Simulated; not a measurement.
# N2Co2Nd2, a composed functional: a self-consistent calculation at fixed positions

Program: an electronic-structure code (development build), plane waves with its own PAW datasets. The cell is a known structure type with other elements put in, at an estimated volume. It was generated, and needn't be a real material.

## Input

Lengths are in Å, energies in eV and positions fractional. Keys for the starting density, mixing and convergence are left out.

```yaml
crystal:
  lattice:
    - [3.5845262, 0.0, 0.0]
    - [0.0, 3.5845262, 0.0]
    - [0.0, 0.0, 6.94918272]
  atoms:
    - { symbol: "N", position: [0.0, 0.0, 0.0] }
    - { symbol: "N", position: [0.5, 0.5, 0.0] }
    - { symbol: Co, position: [0.5, 0.0, 0.624] }
    - { symbol: Co, position: [0.0, 0.5, 0.376] }
    - { symbol: Nd, position: [0.5, 0.0, 0.165] }
    - { symbol: Nd, position: [0.0, 0.5, 0.835] }
kpoints:
  mp_grid: { grid: [5, 5, 3], shift: [0.0, 0.0, 0.5] }
magnetization:
  spin_polarized: false
scf:
  occupations: { method: gaussian, width: 0.0135 }
  lower_state_search: "off"
hamiltonian:
  pseudopotentials: { kind: paw }
  xc: { exchange: { rpbe: 0.89, pbe: 0.11 }, correlation: lda }
basis:
  ecutwfc: 420
```

## Result

- Free energy: -25915.9492 eV per cell, -4319.3249 eV per atom (its zero depends on the PAW datasets)
- Energy extrapolated to zero smearing: -25915.9490 eV per cell
- Valence electrons: 72
- k-points at the start of the run: 12
- Spin: not polarised

Electrons near each atom are the smooth valence density's integral over a sphere (radii in Å: N 1.02, Co 1.39, Nd 1.40). The spheres may overlap, only waves up to 11 Å⁻¹ are summed, and the values aren't ionic charges.

| Atom | Electrons |
|---|---|
| N 1 | 5.13 |
| N 2 | 5.13 |
| Co 3 | 16.25 |
| Co 4 | 16.25 |
| Nd 5 | 12.25 |
| Nd 6 | 12.25 |

Long-wave Fourier components of the smooth valence density, as its integral over the cell times exp(-iG·r), in electrons:

| h k l | d, Å | Re | Im |
|---|---|---|---|
| 0 0 1 | 6.949 | -1.21 | 0.00 |
| 0 0 2 | 3.475 | 0.56 | 0.00 |
| 0 1 1 | 3.186 | 0.00 | 6.08 |
| 0 1 -1 | 3.186 | 0.00 | -6.08 |
| 1 0 1 | 3.186 | 0.00 | -6.08 |
| 1 0 -1 | 3.186 | 0.00 | 6.08 |
| 1 1 0 | 2.535 | -27.1 | 0.00 |
| 1 -1 0 | 2.535 | -27.1 | 0.00 |
| 0 1 2 | 2.495 | 0.00 | -31.5 |
| 0 1 -2 | 2.495 | 0.00 | 31.5 |
| 1 0 2 | 2.495 | 0.00 | 31.5 |
| 1 0 -2 | 2.495 | 0.00 | -31.5 |
| 1 1 1 | 2.381 | 16.6 | 0.00 |
| 1 1 -1 | 2.381 | 16.6 | 0.00 |

This state isn't known to be the ground state.
